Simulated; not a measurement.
# Co4Os4, HSE06: a self-consistent calculation at fixed positions

Program: an electronic-structure code (development build), plane waves with its own PAW datasets. The cell is a known structure type with other elements put in, then strained and with its atoms displaced. It was generated, and needn't be a real material.

## Input

Lengths are in Å, energies in eV and positions fractional. Keys for the starting density, mixing and convergence are left out.

```yaml
crystal:
  lattice:
    - [5.545674, -0.053596, 0.007768]
    - [-0.048589, 4.945803, 0.025675]
    - [0.004552, 0.016595, 3.186997]
  atoms:
    - { symbol: Co, position: [0.191399, 0.000319, 0.264504] }
    - { symbol: Co, position: [0.787676, 0.991069, 0.754314] }
    - { symbol: Co, position: [0.703471, 0.483813, 0.737115] }
    - { symbol: Co, position: [0.303721, 0.482115, 0.246395] }
    - { symbol: Os, position: [0.581949, 0.193907, 0.229317] }
    - { symbol: Os, position: [0.441068, 0.795208, 0.752874] }
    - { symbol: Os, position: [0.06884, 0.301187, 0.745843] }
    - { symbol: Os, position: [0.924353, 0.69566, 0.279073] }
kpoints:
  mp_grid: { grid: [2, 3, 4], shift: [0, 0, 0] }
magnetization:
  spin_polarized: false
scf:
  occupations: { method: gaussian, width: 0.2069 }
hamiltonian:
  pseudopotentials: { kind: paw }
  xc: hse06
basis:
  ecutwfc: 420
```

## Result

The hybrid ran on the mesh above. Its free energy and density were then corrected to a 3×4×6 mesh, by adding the change that a PBE run showed between the two meshes.

- Free energy: -66022.5282 eV per cell, -8252.8160 eV per atom (its zero depends on the PAW datasets)
- Valence electrons: 132
- k-points at the start of the run: 14
- Spin: not polarised

Electrons near each atom are the smooth valence density's integral over a sphere (radii in Å: Co 1.39, Os 1.40). The spheres may overlap, only waves up to 11 Å⁻¹ are summed, and the values aren't ionic charges.

| Atom | Electrons |
|---|---|
| Co 1 | 18.52 |
| Co 2 | 19.05 |
| Co 3 | 18.99 |
| Co 4 | 18.62 |
| Os 5 | 15.84 |
| Os 6 | 15.67 |
| Os 7 | 15.71 |
| Os 8 | 15.74 |

Long-wave Fourier components of the smooth valence density, as its integral over the cell times exp(-iG·r), in electrons:

| h k l | d, Å | Re | Im |
|---|---|---|---|
| 1 0 0 | 5.545 | -0.46 | 3.06 |
| 0 1 0 | 4.945 | -0.17 | -2.21 |
| 1 -1 0 | 3.727 | 5.44 | 0.86 |
| 1 1 0 | 3.655 | 3.26 | 0.84 |
| 0 0 1 | 3.187 | -2.19 | 0.28 |
| 2 0 0 | 2.772 | -18.8 | -2.83 |
| 1 0 1 | 2.767 | -34.6 | -1.26 |
| 1 0 -1 | 2.760 | 29.0 | 1.30 |
| 0 1 1 | 2.692 | -0.08 | -2.27 |
| 0 1 -1 | 2.666 | 1.82 | -1.59 |
| 0 2 0 | 2.473 | 22.0 | 5.05 |
| 2 -1 0 | 2.439 | 20.4 | -6.72 |
| 1 -1 -1 | 2.429 | 22.7 | 5.64 |
| 1 -1 1 | 2.415 | -25.1 | 0.28 |

This state isn't known to be the ground state.
